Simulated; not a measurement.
# Ni8Hg8, PBE: a self-consistent calculation at fixed positions

Program: an electronic-structure code (development build), plane waves with its own PAW datasets. The cell is strained, with displaced atoms. It was generated, and needn't be a real material.

## Input

Lengths are in Å, energies in eV and positions fractional. Keys for the starting density, mixing and convergence are left out.

```yaml
crystal:
  lattice:
    - [6.046336, -0.006904, 0.002906]
    - [-0.005376, 6.017747, 3.201357]
    - [0.003057, 0.021895, 6.361085]
  atoms:
    - { symbol: Ni, position: [0.262254, 0.232258, 0.14389] }
    - { symbol: Ni, position: [0.262475, 0.267331, 0.621408] }
    - { symbol: Ni, position: [0.254586, 0.74365, 0.374985] }
    - { symbol: Ni, position: [0.250485, 0.741473, 0.877726] }
    - { symbol: Ni, position: [0.752129, 0.270364, 0.099895] }
    - { symbol: Ni, position: [0.762243, 0.242065, 0.624741] }
    - { symbol: Ni, position: [0.746928, 0.769951, 0.390441] }
    - { symbol: Ni, position: [0.732434, 0.75795, 0.862689] }
    - { symbol: Hg, position: [0.990933, 0.006082, 0.984752] }
    - { symbol: Hg, position: [0.006337, 0.001174, 0.517234] }
    - { symbol: Hg, position: [0.997817, 0.500441, 0.265746] }
    - { symbol: Hg, position: [0.993794, 0.511196, 0.736857] }
    - { symbol: Hg, position: [0.493307, 0.005139, 0.012496] }
    - { symbol: Hg, position: [0.492262, 0.013438, 0.514101] }
    - { symbol: Hg, position: [0.499638, 0.501573, 0.259823] }
    - { symbol: Hg, position: [0.509841, 0.491942, 0.740321] }
kpoints:
  mp_grid: { grid: [3, 3, 3], shift: [0.5, 0.5, 0.0] }
magnetization:
  spin_polarized: false
scf:
  occupations: { method: fermi_dirac }
  lower_state_search: "off"
hamiltonian:
  pseudopotentials: { kind: paw }
  xc: pbe
basis:
  ecutwfc: 420
```

## Result

- Free energy: -157220.6606 eV per cell, -9826.2913 eV per atom (its zero depends on the PAW datasets)
- Energy extrapolated to zero smearing: -157220.5006 eV per cell
- Valence electrons: 304
- k-points at the start of the run: 14
- Spin: not polarised

Electrons near each atom are the smooth valence density's integral over a sphere (radii in Å: Ni 1.38, Hg 1.40). The spheres may overlap, only waves up to 11 Å⁻¹ are summed, and the values aren't ionic charges.

| Atom | Electrons |
|---|---|
| Ni 1 | 17.66 |
| Ni 2 | 17.85 |
| Ni 3 | 17.72 |
| Ni 4 | 17.67 |
| Ni 5 | 17.66 |
| Ni 6 | 17.87 |
| Ni 7 | 17.69 |
| Ni 8 | 17.68 |
| Hg 9 | 18.84 |
| Hg 10 | 18.91 |
| Hg 11 | 18.84 |
| Hg 12 | 18.91 |
| Hg 13 | 18.91 |
| Hg 14 | 18.95 |
| Hg 15 | 18.90 |
| Hg 16 | 18.95 |

Long-wave Fourier components of the smooth valence density, as its integral over the cell times exp(-iG·r), in electrons:

| h k l | d, Å | Re | Im |
|---|---|---|---|
| 1 0 0 | 6.046 | -3.77 | 0.63 |
| 0 1 0 | 6.007 | 0.09 | -2.11 |
| 0 1 1 | 5.638 | 2.83 | 0.73 |
| 0 0 1 | 5.606 | -7.06 | 5.95 |
| 1 -1 0 | 4.266 | -0.26 | -1.34 |
| 1 1 0 | 4.256 | 0.21 | 1.40 |
| 1 -1 -1 | 4.124 | -2.66 | -4.03 |
| 1 1 1 | 4.123 | 3.12 | -0.64 |
| 1 0 1 | 4.115 | -8.70 | 5.51 |
| 1 0 -1 | 4.107 | 4.63 | -0.48 |
| 0 2 1 | 3.399 | -1.94 | -1.43 |
| 0 1 -1 | 3.378 | 4.48 | -2.61 |
| 0 1 2 | 3.180 | -8.14 | -6.24 |
| 2 0 0 | 3.023 | -8.57 | 6.62 |

This state isn't known to be the ground state.
